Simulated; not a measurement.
# Cr2O4H2, r2SCAN +U: a self-consistent calculation at fixed positions

Program: an electronic-structure code (development build), plane waves with its own PAW datasets. The cell matches entry 9012128 of the Crystallography Open Database, at 1.018 times its volume per atom.

## Input

Lengths are in Å, energies in eV and positions fractional. Keys for the starting density, mixing and convergence are left out.

```yaml
crystal:
  lattice:
    - [4.90288011, 0.0, 0.0]
    - [0.0, 4.35856282, 0.0]
    - [0.0, 0.0, 2.98116843]
  atoms:
    - { symbol: Cr, position: [0.0, 0.2384, 0.0] }
    - { symbol: Cr, position: [0.5, 0.7616, 0.5] }
    - { symbol: O, position: [0.3205, 0.4816, 0.0] }
    - { symbol: O, position: [0.8205, 0.5184, 0.5] }
    - { symbol: O, position: [0.6207, 0.9925, 0.0] }
    - { symbol: O, position: [0.1207, 0.0075, 0.5] }
    - { symbol: H, position: [0.5093, 0.2044, 0.0] }
    - { symbol: H, position: [0.0093, 0.7956, 0.5] }
kpoints:
  mp_grid: { grid: [4, 4, 6], shift: [0.5, 0.5, 0.5] }
magnetization:
  spin_polarized: false
scf:
  occupations: { method: fermi_dirac }
  lower_state_search: "off"
hamiltonian:
  pseudopotentials: { kind: paw }
  xc: r2scan
  hubbard:
    projectors: all-electron-ortho-atomic
    sites: [{ species: Cr, l: d, u_eff: 4.47 }]
basis:
  ecutwfc: 500
```

## Result

- Free energy: -9063.6485 eV per cell, -1132.9561 eV per atom (its zero depends on the PAW datasets)
- Energy extrapolated to zero smearing: -9063.5927 eV per cell
- Valence electrons: 54
- k-points at the start of the run: 12
- Spin: not polarised

Electrons near each atom are the smooth valence density's integral over a sphere (radii in Å: Cr 1.40, O 0.95, H 0.66). The spheres may overlap, only waves up to 11 Å⁻¹ are summed, and the values aren't ionic charges.

| Atom | Electrons |
|---|---|
| Cr 1 | 14.06 |
| Cr 2 | 14.06 |
| O 3 | 5.74 |
| O 4 | 5.74 |
| O 5 | 5.95 |
| O 6 | 5.95 |
| H 7 | 0.87 |
| H 8 | 0.87 |

Eigenvalues of the Hubbard occupation matrices (for one spin):

- Cr 1 3d: 0.10 0.20 0.25 0.67 0.96
- Cr 2 3d: 0.10 0.20 0.25 0.67 0.96

Long-wave Fourier components of the smooth valence density, as the integral over the cell of the density times exp(-iG·r), in electrons:

| h k l | d, Å | Re | Im |
|---|---|---|---|
| 0 1 0 | 4.359 | 1.94 | 0.00 |
| 1 1 0 | 3.257 | -1.24 | -18.2 |
| 1 -1 0 | 3.257 | 1.24 | 18.2 |
| 1 0 1 | 2.547 | 6.33 | -1.69 |
| 1 0 -1 | 2.547 | 6.33 | -1.69 |
| 0 1 1 | 2.461 | 0.00 | -17.2 |
| 0 1 -1 | 2.461 | 0.00 | -17.2 |
| 2 0 0 | 2.451 | 12.4 | -1.87 |
| 1 1 1 | 2.199 | -1.29 | 10.9 |
| 1 1 -1 | 2.199 | -1.29 | 10.9 |
| 1 -1 1 | 2.199 | -1.29 | 10.9 |
| 1 -1 -1 | 2.199 | -1.29 | 10.9 |
| 0 2 0 | 2.179 | -1.48 | 0.00 |
| 2 1 0 | 2.137 | 5.78 | -11.7 |

This state isn't known to be the ground state. Spin polarisation was switched off, and a magnetic state may lie much lower.
